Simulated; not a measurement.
# K3GaF6, HSE06: a self-consistent calculation at fixed positions

Program: an electronic-structure code (development build), plane waves with its own PAW datasets. The cell matches entry 2108655 of the Crystallography Open Database, at 1.048 times its volume per atom.

## Input

Lengths are in Å, energies in eV and positions fractional. Keys for the starting density, mixing and convergence are left out.

```yaml
crystal:
  lattice:
    - [0.0, 4.400371, 4.400371]
    - [4.400371, 0.0, 4.400371]
    - [4.400371, 4.400371, 0.0]
  atoms:
    - { symbol: K, position: [0.25, 0.25, 0.25] }
    - { symbol: K, position: [0.75, 0.75, 0.75] }
    - { symbol: K, position: [0.0, 0.0, 0.0] }
    - { symbol: Ga, position: [0.5, 0.5, 0.5] }
    - { symbol: F, position: [0.7098, 0.2902, 0.2902] }
    - { symbol: F, position: [0.2902, 0.7098, 0.2902] }
    - { symbol: F, position: [0.2902, 0.7098, 0.7098] }
    - { symbol: F, position: [0.7098, 0.2902, 0.7098] }
    - { symbol: F, position: [0.2902, 0.2902, 0.7098] }
    - { symbol: F, position: [0.7098, 0.7098, 0.2902] }
kpoints:
  mp_grid: { grid: [2, 2, 2], shift: [0, 0, 0] }
magnetization:
  spin_polarized: false
scf:
  occupations: { method: fermi_dirac, width: 0.1464 }
hamiltonian:
  pseudopotentials: { kind: paw }
  xc: hse06
basis:
  ecutwfc: 420
```

## Result

The hybrid ran on the mesh above. Its free energy and density were then corrected to a 4×4×4 mesh, by adding the change that a PBE run showed between the two meshes.

- Free energy: -13259.8307 eV per cell, -1325.9831 eV per atom (its zero depends on the PAW datasets)
- Valence electrons: 82
- k-points at the start of the run: 3
- Spin: not polarised

Electrons near each atom are the smooth valence density's integral over a sphere (radii in Å: K 1.40, Ga 1.40, F 0.96). The spheres may overlap, only waves up to 11 Å⁻¹ are summed, and the values aren't ionic charges.

| Atom | Electrons |
|---|---|
| K 1 | 7.77 |
| K 2 | 7.77 |
| K 3 | 7.91 |
| Ga 4 | 13.92 |
| F 5 | 6.78 |
| F 6 | 6.78 |
| F 7 | 6.78 |
| F 8 | 6.78 |
| F 9 | 6.78 |
| F 10 | 6.78 |

Long-wave Fourier components of the smooth valence density, as its integral over the cell times exp(-iG·r), in electrons:

| h k l | d, Å | Re | Im |
|---|---|---|---|
| 0 0 1 | 5.081 | -13.7 | 0.00 |
| 0 1 0 | 5.081 | -13.7 | 0.00 |
| 1 0 0 | 5.081 | -13.7 | 0.00 |
| 1 1 1 | 5.081 | -13.7 | 0.00 |
| 0 1 1 | 4.400 | 18.4 | 0.00 |
| 1 0 1 | 4.400 | 18.4 | 0.00 |
| 1 1 0 | 4.400 | 18.4 | 0.00 |
| 0 1 -1 | 3.111 | 16.2 | 0.00 |
| 1 0 -1 | 3.111 | 16.2 | 0.00 |
| 1 1 2 | 3.111 | 16.2 | 0.00 |
| 1 2 1 | 3.111 | 16.2 | 0.00 |
| 1 -1 0 | 3.111 | 16.2 | 0.00 |
| 2 1 1 | 3.111 | 16.2 | 0.00 |
| 0 1 2 | 2.654 | -1.94 | 0.00 |

This state isn't known to be the ground state.
